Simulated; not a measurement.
# P2Pd2SrF, a composed functional: a self-consistent calculation at fixed positions

Program: an electronic-structure code (development build), plane waves with its own PAW datasets. The cell is a crystal's, with a point defect. It was generated, and needn't be a real material.

## Input

Lengths are in Å, energies in eV and positions fractional. Keys for the starting density, mixing and convergence are left out.

```yaml
crystal:
  lattice:
    - [-0.00335, 4.360816, 0.002269]
    - [4.366233, -0.00335, 0.002265]
    - [2.178846, 2.176133, -5.015858]
  atoms:
    - { symbol: P, position: [0.389627, 0.391154, 0.227639] }
    - { symbol: P, position: [0.616907, 0.610872, 0.773315] }
    - { symbol: Pd, position: [0.742985, 0.245798, 0.503676] }
    - { symbol: Pd, position: [0.254934, 0.749091, 0.496927] }
    - { symbol: Sr, position: [0.009762, 0.999891, 0.992656] }
    - { symbol: F, position: [0.086299, 0.403324, 0.161978] }
kpoints:
  mp_grid: { grid: [3, 3, 2], shift: [0, 0, 0] }
magnetization:
  spin_polarized: false
scf:
  occupations: { method: fermi_dirac, width: 0.0201 }
hamiltonian:
  pseudopotentials: { kind: paw }
  xc: { exchange: pbe, correlation: pbe, exx: { coeff: 0.075 } }
total_charge: 1
basis:
  ecutwfc: 420
```

## Result

The hybrid ran on the mesh above. Its free energy and density were then corrected to a 5×5×4 mesh, by adding the change that a PBE run showed between the two meshes.

- Free energy: -19824.8688 eV per cell, -3304.1448 eV per atom (its zero depends on the PAW datasets)
- Valence electrons: 62
- k-points at the start of the run: 10
- Spin: not polarised

Electrons near each atom are the smooth valence density's integral over a sphere (radii in Å: P 1.39, Pd 1.40, Sr 1.40, F 0.96). The spheres may overlap, only waves up to 11 Å⁻¹ are summed, and the values aren't ionic charges.

| Atom | Electrons |
|---|---|
| P 1 | 6.30 |
| P 2 | 4.51 |
| Pd 3 | 17.55 |
| Pd 4 | 17.21 |
| Sr 5 | 8.02 |
| F 6 | 7.05 |

Long-wave Fourier components of the smooth valence density, as its integral over the cell times exp(-iG·r), in electrons:

| h k l | d, Å | Re | Im |
|---|---|---|---|
| 0 0 1 | 5.018 | -19.0 | -4.81 |
| 0 1 0 | 4.005 | -2.63 | -3.27 |
| 0 1 1 | 4.002 | -3.01 | 2.61 |
| 1 0 0 | 4.001 | 5.90 | -3.32 |
| 1 0 1 | 3.998 | 2.48 | -5.88 |
| 1 -1 0 | 3.088 | -17.6 | 4.73 |
| 1 1 1 | 3.083 | -18.5 | 3.64 |
| 0 1 -1 | 2.657 | 4.74 | -5.03 |
| 1 0 -1 | 2.656 | 10.8 | 1.76 |
| 0 1 2 | 2.654 | 3.82 | 5.11 |
| 1 0 2 | 2.653 | 1.29 | -2.61 |
| 1 -1 -1 | 2.630 | 20.0 | 0.10 |
| 1 -1 1 | 2.630 | 27.7 | 3.81 |
| 1 1 0 | 2.629 | 20.1 | -0.06 |

This state isn't known to be the ground state.
